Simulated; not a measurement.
# O4Li, r2SCAN: a self-consistent calculation at fixed positions

Program: an electronic-structure code (development build), plane waves with its own PAW datasets. The system is an isolated atom, molecule or cluster in a periodic box.

## Input

Lengths are in Å, energies in eV and positions fractional. Keys for the starting density, mixing and convergence are left out.

```yaml
crystal:
  lattice:
    - [11.37785, 0.0, 0.0]
    - [0.0, 12.120856, 0.0]
    - [0.0, 0.0, 11.940469]
  atoms:
    - { symbol: O, position: [0.398497124, 0.374069333, 0.379720471] }
    - { symbol: Li, position: [0.472743084, 0.48228194, 0.481769916] }
    - { symbol: O, position: [0.601502876, 0.52549119, 0.390803915] }
    - { symbol: O, position: [0.446939669, 0.390288952, 0.620279529] }
    - { symbol: O, position: [0.429833891, 0.625930667, 0.546327251] }
kpoints:
  mp_grid: { grid: [1, 1, 1], shift: [0.0, 0.0, 0.0] }
magnetization:
  spin_polarized: true
scf:
  occupations: { method: fermi_dirac, width: 0.0178 }
hamiltonian:
  pseudopotentials: { kind: paw }
  xc: r2scan
basis:
  ecutwfc: 500
```

## Result

- Free energy: -2462.1614 eV per cell, -492.4323 eV per atom (its zero depends on the PAW datasets)
- Energy extrapolated to zero smearing: -2462.1614 eV per cell
- Valence electrons: 27
- k-points at the start of the run: 1
- Spin: collinear
- Total spin moment of the cell: about 7.0 μB

Electrons near each atom are the smooth valence density's integral over a sphere (radii in Å: O 0.95, Li 1.40). The spheres may overlap, only waves up to 11 Å⁻¹ are summed, and the values aren't ionic charges. The spin moments are the program's own, from other spheres that don't overlap.

| Atom | Electrons | Spin moment, μB |
|---|---|---|
| O 1 | 5.14 | 1.47 |
| Li 2 | 3.58 | -0.02 |
| O 3 | 5.16 | 1.40 |
| O 4 | 5.11 | 1.55 |
| O 5 | 5.12 | 1.51 |

Long-wave Fourier components of the smooth valence density, as its integral over the cell times exp(-iG·r), in electrons:

| h k l | d, Å | Re | Im |
|---|---|---|---|
| 0 1 0 | 12.121 | -21.4 | -3.14 |
| 0 0 1 | 11.941 | -21.5 | -2.44 |
| 1 0 0 | 11.378 | -23.0 | -4.88 |
| 0 1 1 | 8.506 | 16.0 | 3.85 |
| 0 1 -1 | 8.506 | 18.0 | -1.28 |
| 1 1 0 | 8.296 | 15.6 | 5.19 |
| 1 -1 0 | 8.296 | 20.8 | -0.02 |
| 1 0 1 | 8.237 | 20.2 | 5.20 |
| 1 0 -1 | 8.237 | 16.6 | 2.77 |
| 1 1 1 | 6.813 | -14.5 | -3.03 |
| 1 1 -1 | 6.813 | -11.7 | -3.40 |
| 1 -1 1 | 6.813 | -18.5 | -4.38 |
| 1 -1 -1 | 6.813 | -13.6 | 2.04 |
| 0 2 0 | 6.060 | 8.49 | 4.28 |

This state isn't known to be the ground state.
